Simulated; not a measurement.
# Br8Au2Cs2, a composed functional: a self-consistent calculation at fixed positions

Program: an electronic-structure code (development build), plane waves with its own PAW datasets. The cell is a known structure type with other elements put in, then strained and with its atoms displaced. It was generated, and needn't be a real material.

## Input

Lengths are in Å, energies in eV and positions fractional. Keys for the starting density, mixing and convergence are left out.

```yaml
crystal:
  lattice:
    - [6.404336, 0.013882, 6.439706]
    - [-0.036463, 5.96723, 0.050508]
    - [-3.582498, 0.074315, 6.169283]
  atoms:
    - { symbol: Br, position: [0.128199, 0.989865, 0.258835] }
    - { symbol: Br, position: [0.381752, 0.533734, 0.247665] }
    - { symbol: Br, position: [0.876012, 0.035932, 0.734202] }
    - { symbol: Br, position: [0.610422, 0.517944, 0.7774] }
    - { symbol: Br, position: [0.182294, 0.283534, 0.878695] }
    - { symbol: Br, position: [0.327918, 0.771435, 0.653025] }
    - { symbol: Br, position: [0.839932, 0.694812, 0.120028] }
    - { symbol: Br, position: [0.682517, 0.203225, 0.359004] }
    - { symbol: Au, position: [0.99082, 0.991841, 0.997315] }
    - { symbol: Au, position: [0.494957, 0.492916, 0.518884] }
    - { symbol: Cs, position: [0.001416, 0.475323, 0.507216] }
    - { symbol: Cs, position: [0.488356, 0.983798, 0.024187] }
kpoints:
  mp_grid: { grid: [2, 3, 3], shift: [0.5, 0.5, 0.0] }
magnetization:
  spin_polarized: false
scf:
  occupations: { method: fermi_dirac }
  lower_state_search: "off"
hamiltonian:
  pseudopotentials: { kind: paw }
  xc: { exchange: r2scan, correlation: pbesol }
basis:
  ecutwfc: 500
```

## Result

- Free energy: -60148.9724 eV per cell, -5012.4144 eV per atom (its zero depends on the PAW datasets)
- Energy extrapolated to zero smearing: -60148.9723 eV per cell
- Valence electrons: 112
- k-points at the start of the run: 9
- Spin: not polarised

Electrons near each atom are the smooth valence density's integral over a sphere (radii in Å: Br 1.40, Au 1.40, Cs 1.40). The spheres may overlap, only waves up to 11 Å⁻¹ are summed, and the values aren't ionic charges.

| Atom | Electrons |
|---|---|
| Br 1 | 6.16 |
| Br 2 | 6.21 |
| Br 3 | 6.21 |
| Br 4 | 6.22 |
| Br 5 | 6.16 |
| Br 6 | 6.24 |
| Br 7 | 6.29 |
| Br 8 | 6.11 |
| Au 9 | 18.05 |
| Au 10 | 18.04 |
| Cs 11 | 6.72 |
| Cs 12 | 6.74 |

Long-wave Fourier components of the smooth valence density, as its integral over the cell times exp(-iG·r), in electrons:

| h k l | d, Å | Re | Im |
|---|---|---|---|
| 1 0 0 | 8.772 | -0.22 | -0.76 |
| 0 0 1 | 6.889 | 1.71 | 1.73 |
| 1 0 1 | 6.263 | 24.8 | -0.46 |
| 0 1 0 | 5.966 | -0.65 | 0.63 |
| 1 -1 0 | 4.939 | 30.1 | 2.88 |
| 1 1 0 | 4.928 | 33.4 | -0.39 |
| 1 0 -1 | 4.843 | 24.8 | 1.98 |
| 0 1 1 | 4.557 | 36.6 | 0.20 |
| 0 1 -1 | 4.465 | 34.4 | 5.78 |
| 2 0 0 | 4.386 | 30.2 | 4.37 |
| 1 1 1 | 4.357 | -4.96 | 1.89 |
| 1 -1 1 | 4.283 | 3.11 | 1.58 |
| 2 0 1 | 4.229 | -0.84 | 2.82 |
| 1 -1 -1 | 3.789 | 15.6 | -5.29 |

This state isn't known to be the ground state.
